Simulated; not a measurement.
# Cu2Yb2As4, r2SCAN +U: a self-consistent calculation at fixed positions

Program: an electronic-structure code (development build), plane waves with its own PAW datasets. The cell is strained, with displaced atoms. It was generated, and needn't be a real material.

## Input

Lengths are in Å, energies in eV and positions fractional. Keys for the starting density, mixing and convergence are left out.

```yaml
crystal:
  lattice:
    - [3.898541, -0.054234, 0.010339]
    - [-0.054234, 3.918109, -0.004134]
    - [0.026219, -0.010484, 9.994783]
  atoms:
    - { symbol: Cu, position: [0.771235, 0.244123, 0.489284] }
    - { symbol: Cu, position: [0.259407, 0.771533, 0.502464] }
    - { symbol: Yb, position: [0.252848, 0.251657, 0.235146] }
    - { symbol: Yb, position: [0.750816, 0.773566, 0.776733] }
    - { symbol: As, position: [0.735419, 0.269881, 0.011564] }
    - { symbol: As, position: [0.245596, 0.792054, 0.002668] }
    - { symbol: As, position: [0.716309, 0.708019, 0.30764] }
    - { symbol: As, position: [0.279446, 0.276583, 0.660821] }
kpoints:
  mp_grid: { grid: [5, 5, 2], shift: [0.0, 0.0, 0.0] }
magnetization:
  spin_polarized: false
scf:
  occupations: { method: fermi_dirac }
hamiltonian:
  pseudopotentials: { kind: paw }
  xc: r2scan
  hubbard:
    projectors: all-electron-ortho-atomic
    sites:
      - { species: Cu, l: d, u_eff: 4.71 }
      - { species: Yb, l: f, u_eff: 6.51 }
basis:
  ecutwfc: 500
```

## Result

- Free energy: -60335.3839 eV per cell, -7541.9230 eV per atom (its zero depends on the PAW datasets)
- Energy extrapolated to zero smearing: -60335.2990 eV per cell
- Valence electrons: 146
- k-points at the start of the run: 26
- Spin: not polarised

Electrons near each atom are the smooth valence density's integral over a sphere (radii in Å: Cu 1.40, Yb 1.40, As 1.40). The spheres may overlap, only waves up to 11 Å⁻¹ are summed, and the values aren't ionic charges.

| Atom | Electrons |
|---|---|
| Cu 1 | 18.50 |
| Cu 2 | 18.51 |
| Yb 3 | 22.26 |
| Yb 4 | 22.12 |
| As 5 | 14.03 |
| As 6 | 14.03 |
| As 7 | 14.17 |
| As 8 | 14.20 |

Eigenvalues of the Hubbard occupation matrices (for one spin):

- Cu 1 3d: 0.97 0.98 0.99 0.99 0.99
- Cu 2 3d: 0.97 0.98 0.99 0.99 0.99
- Yb 3 4f: 0.98 0.98 0.99 0.99 0.99 0.99 1.00
- Yb 4 4f: 0.99 0.99 0.99 0.99 0.99 0.99 0.99

Long-wave Fourier components of the smooth valence density, as the integral over the cell of the density times exp(-iG·r), in electrons:

| h k l | d, Å | Re | Im |
|---|---|---|---|
| 0 0 1 | 9.995 | -15.0 | -3.75 |
| 0 0 2 | 4.997 | 4.72 | -0.59 |
| 0 1 0 | 3.917 | 1.96 | -0.93 |
| 1 0 0 | 3.897 | -4.42 | -0.26 |
| 0 1 -1 | 3.649 | 19.6 | -0.86 |
| 0 1 1 | 3.644 | -17.0 | 7.26 |
| 1 0 1 | 3.638 | -14.5 | 4.20 |
| 1 0 -1 | 3.625 | 14.5 | 2.61 |
| 0 0 3 | 3.332 | -2.28 | 2.58 |
| 0 1 -2 | 3.086 | 27.5 | -3.06 |
| 1 0 2 | 3.081 | -22.6 | -2.06 |
| 0 1 2 | 3.080 | -18.4 | -1.67 |
| 1 0 -2 | 3.066 | 28.7 | -3.61 |
| 1 -1 0 | 2.802 | 4.00 | -2.06 |

This state isn't known to be the ground state.
